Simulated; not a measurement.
# Nb4Se8Ga, a composed functional: a self-consistent calculation at fixed positions

Program: an electronic-structure code (development build), plane waves with its own PAW datasets. The cell is strained, with displaced atoms. It was generated, and needn't be a real material.

## Input

Lengths are in Å, energies in eV and positions fractional. Keys for the starting density, mixing and convergence are left out.

```yaml
crystal:
  lattice:
    - [-0.032126, 5.418581, 5.2219]
    - [5.4685, -0.008173, 5.197946]
    - [5.452513, 5.378641, 0.007814]
  atoms:
    - { symbol: Nb, position: [0.40219, 0.386766, 0.389963] }
    - { symbol: Nb, position: [0.812249, 0.395351, 0.425938] }
    - { symbol: Nb, position: [0.392449, 0.398651, 0.800859] }
    - { symbol: Nb, position: [0.385545, 0.820418, 0.381904] }
    - { symbol: Se, position: [0.64354, 0.652204, 0.642557] }
    - { symbol: Se, position: [0.109516, 0.628654, 0.652898] }
    - { symbol: Se, position: [0.653291, 0.654304, 0.068483] }
    - { symbol: Se, position: [0.592844, 0.101221, 0.652784] }
    - { symbol: Se, position: [0.150542, 0.152136, 0.10676] }
    - { symbol: Se, position: [0.606316, 0.137965, 0.129998] }
    - { symbol: Se, position: [0.137433, 0.143552, 0.604961] }
    - { symbol: Se, position: [0.100853, 0.603406, 0.167377] }
    - { symbol: Ga, position: [0.993744, 0.002315, 0.001127] }
kpoints:
  mp_grid: { grid: [3, 3, 3], shift: [0.5, 0.0, 0.0] }
magnetization:
  spin_polarized: false
scf:
  occupations: { method: fermi_dirac }
  lower_state_search: "off"
hamiltonian:
  pseudopotentials: { kind: paw }
  xc: { exchange: rpw86, correlation: lyp }
total_charge: 1
basis:
  ecutwfc: 420
```

## Result

- Free energy: -66214.6494 eV per cell, -5093.4346 eV per atom (its zero depends on the PAW datasets)
- Energy extrapolated to zero smearing: -66214.5261 eV per cell
- Valence electrons: 192
- k-points at the start of the run: 14
- Spin: not polarised

Electrons near each atom are the smooth valence density's integral over a sphere (radii in Å: Nb 1.40, Se 1.40, Ga 1.40). The spheres may overlap, only waves up to 11 Å⁻¹ are summed, and the values aren't ionic charges.

| Atom | Electrons |
|---|---|
| Nb 1 | 11.14 |
| Nb 2 | 11.10 |
| Nb 3 | 11.34 |
| Nb 4 | 11.09 |
| Se 5 | 14.95 |
| Se 6 | 15.20 |
| Se 7 | 14.95 |
| Se 8 | 15.16 |
| Se 9 | 15.06 |
| Se 10 | 15.05 |
| Se 11 | 15.09 |
| Se 12 | 15.06 |
| Ga 13 | 12.01 |

Long-wave Fourier components of the smooth valence density, as its integral over the cell times exp(-iG·r), in electrons:

| h k l | d, Å | Re | Im |
|---|---|---|---|
| 1 0 0 | 6.223 | -9.77 | -9.95 |
| 0 1 0 | 6.186 | -9.02 | -10.3 |
| 1 1 1 | 6.176 | -6.72 | 6.76 |
| 0 0 1 | 6.163 | -6.48 | -3.13 |
| 0 1 1 | 5.476 | 14.5 | 0.14 |
| 1 0 1 | 5.402 | 11.3 | 0.69 |
| 1 1 0 | 5.206 | -4.49 | 1.43 |
| 1 -1 0 | 3.863 | 12.2 | -4.29 |
| 1 1 2 | 3.829 | 13.4 | -7.50 |
| 1 0 -1 | 3.779 | 13.5 | 8.50 |
| 1 2 1 | 3.768 | 15.0 | -3.85 |
| 2 1 1 | 3.760 | 12.5 | 15.9 |
| 0 1 -1 | 3.738 | 14.9 | 0.94 |
| 1 -1 -1 | 3.295 | 20.8 | -12.0 |

This state isn't known to be the ground state.
